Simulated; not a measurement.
# Lu2Si2Au2, a composed functional: a self-consistent calculation at fixed positions

Program: an electronic-structure code (development build), plane waves with its own PAW datasets. The cell is a known structure type with other elements put in, at an estimated volume, with no exact symmetry. It was generated, and needn't be a real material.

## Input

Lengths are in Å, energies in eV and positions fractional. Keys for the starting density, mixing and convergence are left out.

```yaml
crystal:
  lattice:
    - [2.05332863, 3.54801894, -0.02527926]
    - [-2.06035645, 3.55207657, -0.03783107]
    - [0.02103513, -0.06106375, 6.93106057]
  atoms:
    - { symbol: Lu, position: [0.972244, 0.998104, 0.002314] }
    - { symbol: Lu, position: [0.951781, 0.039718, 0.411602] }
    - { symbol: Si, position: [0.365058, 0.318134, 0.294979] }
    - { symbol: Si, position: [0.331014, 0.447658, 0.707374] }
    - { symbol: Au, position: [0.630615, 0.738143, 0.259621] }
    - { symbol: Au, position: [0.610414, 0.657107, 0.817632] }
kpoints:
  mp_grid: { grid: [5, 5, 3], shift: [0.5, 0.5, 0.5] }
magnetization:
  spin_polarized: false
scf:
  occupations: { method: fermi_dirac, width: 0.0204 }
  lower_state_search: "off"
hamiltonian:
  pseudopotentials: { kind: paw }
  xc:
    exchange: { pbe: { weight: 1.0, kappa: 0.765, mu: 0.2046 } }
    correlation: pbesol
basis:
  ecutwfc: 420
```

## Result

- Free energy: -56995.8033 eV per cell, -9499.3006 eV per atom (its zero depends on the PAW datasets)
- Energy extrapolated to zero smearing: -56995.8015 eV per cell
- Valence electrons: 96
- k-points at the start of the run: 38
- Spin: not polarised

Electrons near each atom are the smooth valence density's integral over a sphere (radii in Å: Lu 1.40, Si 1.40, Au 1.40). The spheres may overlap, only waves up to 11 Å⁻¹ are summed, and the values aren't ionic charges.

| Atom | Electrons |
|---|---|
| Lu 1 | 23.25 |
| Lu 2 | 23.71 |
| Si 3 | 4.66 |
| Si 4 | 4.72 |
| Au 5 | 18.69 |
| Au 6 | 18.55 |

Long-wave Fourier components of the smooth valence density, as the integral over the cell of the density times exp(-iG·r), in electrons:

| h k l | d, Å | Re | Im |
|---|---|---|---|
| 0 0 1 | 6.930 | 7.74 | -13.9 |
| 0 1 0 | 3.562 | 26.6 | 17.9 |
| 1 0 0 | 3.556 | 15.3 | 24.5 |
| 1 1 0 | 3.550 | 26.5 | -15.4 |
| 0 0 2 | 3.465 | 2.55 | 27.8 |
| 0 1 -1 | 3.187 | 1.06 | 23.3 |
| 1 1 -1 | 3.182 | -0.20 | -0.94 |
| 1 0 -1 | 3.169 | -4.72 | 11.0 |
| 1 0 1 | 3.159 | 4.97 | -7.45 |
| 0 1 1 | 3.150 | 0.61 | -7.45 |
| 1 1 1 | 3.137 | 5.08 | -4.45 |
| 1 1 -2 | 2.502 | 21.6 | 4.10 |
| 0 1 -2 | 2.502 | 30.1 | -24.5 |
| 1 0 -2 | 2.486 | 42.6 | -11.7 |

This state isn't known to be the ground state.
